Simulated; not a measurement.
# Si2S2Hf2, HSE06: a self-consistent calculation at fixed positions

Program: an electronic-structure code (development build), plane waves with its own PAW datasets. The cell is strained, with displaced atoms. It was generated, and needn't be a real material.

## Input

Lengths are in Å, energies in eV and positions fractional. Keys for the starting density, mixing and convergence are left out.

```yaml
crystal:
  lattice:
    - [3.603344, 0.045252, 0.01996]
    - [0.045252, 3.51682, -0.013543]
    - [0.045363, -0.030779, 8.001473]
  atoms:
    - { symbol: Si, position: [0.962074, 0.96588, 0.000115] }
    - { symbol: Si, position: [0.514676, 0.509918, 0.009428] }
    - { symbol: S, position: [0.013333, 0.465601, 0.616149] }
    - { symbol: S, position: [0.518502, 0.003401, 0.369701] }
    - { symbol: Hf, position: [0.001423, 0.497074, 0.275627] }
    - { symbol: Hf, position: [0.50838, 0.024217, 0.712348] }
kpoints:
  mp_grid: { grid: [3, 3, 2], shift: [0, 0, 0] }
magnetization:
  spin_polarized: false
scf:
  occupations: { method: fermi_dirac, width: 0.0123 }
hamiltonian:
  pseudopotentials: { kind: paw }
  xc: hse06
basis:
  ecutwfc: 420
```

## Result

The hybrid ran on the mesh above. Its free energy and density were then corrected to a 5×5×3 mesh, by adding the change that a PBE run showed between the two meshes.

- Free energy: -34527.6003 eV per cell, -5754.6001 eV per atom (its zero depends on the PAW datasets)
- Valence electrons: 72
- k-points at the start of the run: 10
- Spin: not polarised

Electrons near each atom are the smooth valence density's integral over a sphere (radii in Å: Si 1.40, S 1.32, Hf 1.40). The spheres may overlap, only waves up to 11 Å⁻¹ are summed, and the values aren't ionic charges.

| Atom | Electrons |
|---|---|
| Si 1 | 3.62 |
| Si 2 | 3.63 |
| S 3 | 5.59 |
| S 4 | 5.58 |
| Hf 5 | 24.01 |
| Hf 6 | 23.93 |

Long-wave Fourier components of the smooth valence density, as the integral over the cell of the density times exp(-iG·r), in electrons:

| h k l | d, Å | Re | Im |
|---|---|---|---|
| 0 0 1 | 8.001 | -10.4 | -0.91 |
| 0 0 2 | 4.000 | -33.1 | -3.05 |
| 1 0 0 | 3.602 | 0.03 | 1.54 |
| 0 1 0 | 3.516 | -0.21 | -3.61 |
| 1 0 1 | 3.299 | 0.48 | -31.4 |
| 1 0 -1 | 3.271 | 1.79 | 31.8 |
| 0 1 -1 | 3.228 | -3.97 | -29.7 |
| 0 1 1 | 3.209 | 1.55 | 32.8 |
| 1 0 2 | 2.692 | -0.64 | 7.75 |
| 0 0 3 | 2.667 | 21.8 | 2.25 |
| 1 0 -2 | 2.662 | -0.60 | -8.49 |
| 0 1 -2 | 2.651 | 2.15 | 10.5 |
| 0 1 2 | 2.631 | -0.67 | -5.35 |
| 1 1 0 | 2.549 | -33.0 | 3.17 |

This state isn't known to be the ground state.
